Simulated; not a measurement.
# N3Ca3BScSi2, a composed functional: a self-consistent calculation at fixed positions

Program: an electronic-structure code (development build), plane waves with its own PAW datasets. The cell is a stack of two films. It was generated, and needn't be a real material.

## Input

Lengths are in Å, energies in eV and positions fractional. Keys for the starting density, mixing and convergence are left out.

```yaml
crystal:
  lattice:
    - [3.577024, -0.00533, -0.002403]
    - [0.005566, -3.788157, 0.028855]
    - [-0.007893, -0.090775, 11.889258]
  atoms:
    - { symbol: "N", position: [0.784464, 0.718087, 0.46769] }
    - { symbol: "N", position: [0.772229, 0.770916, 0.058141] }
    - { symbol: Ca, position: [0.329001, 0.289122, 0.452482] }
    - { symbol: Ca, position: [0.285934, 0.242846, 0.09639] }
    - { symbol: "N", position: [0.308968, 0.218205, 0.266296] }
    - { symbol: Ca, position: [0.776949, 0.769798, 0.255794] }
    - { symbol: B, position: [0.803126, 0.743483, 0.584459] }
    - { symbol: Sc, position: [0.787058, 0.498064, 0.735008] }
    - { symbol: Si, position: [0.307443, 0.010945, 0.830256] }
    - { symbol: Si, position: [0.759997, 0.021509, 0.923915] }
kpoints:
  mp_grid: { grid: [5, 5, 2], shift: [0.5, 0.0, 0.5] }
magnetization:
  spin_polarized: false
scf:
  occupations: { method: gaussian, width: 0.0312 }
  lower_state_search: "off"
hamiltonian:
  pseudopotentials: { kind: paw }
  xc: { exchange: r2scan, correlation: pbe }
basis:
  ecutwfc: 500
```

## Result

- Free energy: -10199.0545 eV per cell, -1019.9054 eV per atom (its zero depends on the PAW datasets)
- Energy extrapolated to zero smearing: -10199.0520 eV per cell
- Valence electrons: 67
- k-points at the start of the run: 25
- Spin: not polarised

Electrons near each atom are the smooth valence density's integral over a sphere (radii in Å: N 1.02, Ca 1.40, B 1.15, Sc 1.40, Si 1.40). The spheres may overlap, only waves up to 11 Å⁻¹ are summed, and the values aren't ionic charges.

| Atom | Electrons |
|---|---|
| N 1 | 5.03 |
| N 2 | 4.83 |
| Ca 3 | 8.63 |
| Ca 4 | 8.87 |
| N 5 | 4.87 |
| Ca 6 | 8.60 |
| B 7 | 3.47 |
| Sc 8 | 9.74 |
| Si 9 | 3.94 |
| Si 10 | 4.19 |

Long-wave Fourier components of the smooth valence density, as its integral over the cell times exp(-iG·r), in electrons:

| h k l | d, Å | Re | Im |
|---|---|---|---|
| 0 0 1 | 11.888 | -0.67 | -8.61 |
| 0 0 2 | 5.944 | -3.36 | -1.81 |
| 0 0 3 | 3.963 | -4.88 | -10.9 |
| 0 1 0 | 3.788 | -3.87 | -1.20 |
| 0 1 1 | 3.625 | 4.34 | -7.44 |
| 0 1 -1 | 3.593 | 7.44 | 5.34 |
| 1 0 0 | 3.577 | -1.89 | 6.90 |
| 1 0 -1 | 3.427 | 8.14 | -4.27 |
| 1 0 1 | 3.424 | -6.83 | 1.94 |
| 0 1 2 | 3.217 | 4.25 | -0.38 |
| 0 1 -2 | 3.172 | 2.76 | -4.16 |
| 1 0 -2 | 3.067 | -3.55 | -5.37 |
| 1 0 2 | 3.063 | -1.04 | -8.61 |
| 0 0 4 | 2.972 | 13.6 | -0.64 |

This state isn't known to be the ground state.
